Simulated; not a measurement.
# Te, LDA: a self-consistent calculation at fixed positions

Program: an electronic-structure code (development build), plane waves with its own PAW datasets. The system is an isolated atom, molecule or cluster in a periodic box.

## Input

Lengths are in Å, energies in eV and positions fractional. Keys for the starting density, mixing and convergence are left out.

```yaml
crystal:
  lattice:
    - [7.640067, 0.0, 0.0]
    - [0.0, 7.640067, 0.0]
    - [0.0, 0.0, 7.640067]
  atoms:
    - { symbol: Te, position: [0.5, 0.5, 0.5], spin: 2.0 }
kpoints:
  mp_grid: { grid: [1, 1, 1], shift: [0.0, 0.0, 0.0] }
magnetization:
  spin_polarized: true
scf:
  occupations: { method: fermi_dirac, width: 0.071 }
hamiltonian:
  pseudopotentials: { kind: paw }
  xc: lda
basis:
  ecutwfc: 420
```

## Result

- Free energy: -6824.0140 eV per cell, -6824.0140 eV per atom (its zero depends on the PAW datasets)
- Energy extrapolated to zero smearing: -6823.9462 eV per cell
- Valence electrons: 16
- k-points at the start of the run: 1
- Spin: collinear
- Total spin moment of the cell: about 2.0 μB

Electrons near each atom are the smooth valence density's integral over a sphere (radii in Å: Te 1.40). The spheres may overlap, only waves up to 11 Å⁻¹ are summed, and the values aren't ionic charges. The spin moments are the program's own, from other spheres that don't overlap.

| Atom | Electrons | Spin moment, μB |
|---|---|---|
| Te 1 | 13.84 | 2.00 |

Long-wave Fourier components of the smooth valence density, as its integral over the cell times exp(-iG·r), in electrons:

| h k l | d, Å | Re | Im |
|---|---|---|---|
| 0 0 1 | 7.640 | -14.5 | 0.00 |
| 0 1 0 | 7.640 | -14.5 | 0.00 |
| 1 0 0 | 7.640 | -14.5 | 0.00 |
| 0 1 1 | 5.402 | 13.2 | 0.00 |
| 0 1 -1 | 5.402 | 13.2 | 0.00 |
| 1 0 1 | 5.402 | 13.2 | 0.00 |
| 1 0 -1 | 5.402 | 13.2 | 0.00 |
| 1 1 0 | 5.402 | 13.2 | 0.00 |
| 1 -1 0 | 5.402 | 13.2 | 0.00 |
| 1 1 1 | 4.411 | -12.1 | 0.00 |
| 1 1 -1 | 4.411 | -12.1 | 0.00 |
| 1 -1 1 | 4.411 | -12.1 | 0.00 |
| 1 -1 -1 | 4.411 | -12.1 | 0.00 |
| 0 0 2 | 3.820 | 11.2 | 0.00 |

This state isn't known to be the ground state.
